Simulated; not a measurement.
# Si6Os6Ho3, PBE: a self-consistent calculation at fixed positions

Program: an electronic-structure code (development build), plane waves with its own PAW datasets. The cell is a slab in vacuum. It was generated, and needn't be a real material.

## Input

Lengths are in Å, energies in eV and positions fractional. Keys for the starting density, mixing and convergence are left out.

```yaml
crystal:
  lattice:
    - [7.920806, 0.0, 0.0]
    - [-0.862312, -5.498584, 0.0]
    - [0.0, 0.0, 14.346905]
  atoms:
    - { symbol: Si, position: [0.698644, 0.895064, 0.085543] }
    - { symbol: Si, position: [0.114492, 0.225443, 0.216146] }
    - { symbol: Si, position: [0.545868, 0.574286, 0.356178] }
    - { symbol: Si, position: [0.829572, 0.545166, 0.071469] }
    - { symbol: Si, position: [0.264992, 0.916452, 0.185571] }
    - { symbol: Si, position: [0.691763, 0.26673, 0.310562] }
    - { symbol: Os, position: [0.110432, 0.545491, 0.107401] }
    - { symbol: Os, position: [0.550472, 0.902785, 0.245754] }
    - { symbol: Os, position: [0.960676, 0.245246, 0.352126] }
    - { symbol: Os, position: [0.412672, 0.868621, 0.04807] }
    - { symbol: Os, position: [0.840211, 0.228366, 0.169276] }
    - { symbol: Os, position: [0.261842, 0.578938, 0.301164] }
    - { symbol: Ho, position: [0.053859, 0.039507, 0.012724] }
    - { symbol: Ho, position: [0.463848, 0.379942, 0.152998] }
    - { symbol: Ho, position: [0.902881, 0.743442, 0.273155] }
kpoints:
  mp_grid: { grid: [3, 4, 1], shift: [0.0, 0.5, 0.0] }
magnetization:
  spin_polarized: false
scf:
  occupations: { method: fermi_dirac }
  lower_state_search: "off"
hamiltonian:
  pseudopotentials: { kind: paw }
  xc: pbe
basis:
  ecutwfc: 420
```

## Result

- Free energy: -106067.9989 eV per cell, -7071.1999 eV per atom (its zero depends on the PAW datasets)
- Energy extrapolated to zero smearing: -106066.8514 eV per cell
- Valence electrons: 183
- k-points at the start of the run: 6
- Spin: not polarised

Electrons near each atom are the smooth valence density's integral over a sphere (radii in Å: Si 1.40, Os 1.40, Ho 1.40). The spheres may overlap, only waves up to 11 Å⁻¹ are summed, and the values aren't ionic charges.

| Atom | Electrons |
|---|---|
| Si 1 | 3.88 |
| Si 2 | 4.41 |
| Si 3 | 3.55 |
| Si 4 | 3.87 |
| Si 5 | 4.08 |
| Si 6 | 4.16 |
| Os 7 | 15.02 |
| Os 8 | 14.99 |
| Os 9 | 14.94 |
| Os 10 | 14.84 |
| Os 11 | 15.36 |
| Os 12 | 14.83 |
| Ho 13 | 18.93 |
| Ho 14 | 19.00 |
| Ho 15 | 18.99 |

Long-wave Fourier components of the smooth valence density, as its integral over the cell times exp(-iG·r), in electrons:

| h k l | d, Å | Re | Im |
|---|---|---|---|
| 0 0 1 | 14.347 | 55.1 | -127 |
| 1 0 0 | 7.825 | 19.2 | -6.22 |
| 0 0 2 | 7.173 | -33.3 | -32.2 |
| 1 0 1 | 6.870 | 4.84 | -21.3 |
| 1 0 -1 | 6.870 | -3.76 | -7.37 |
| 0 1 0 | 5.499 | 0.67 | 1.94 |
| 1 0 2 | 5.288 | 1.03 | -1.81 |
| 1 0 -2 | 5.288 | 13.7 | -34.2 |
| 0 1 1 | 5.134 | 17.0 | 13.2 |
| 0 1 -1 | 5.134 | 12.7 | -12.6 |
| 1 -1 0 | 4.868 | -7.24 | 25.1 |
| 0 0 3 | 4.782 | 19.3 | -0.24 |
| 1 -1 1 | 4.610 | 20.8 | 6.15 |
| 1 -1 -1 | 4.610 | -18.4 | -14.8 |

This state isn't known to be the ground state.
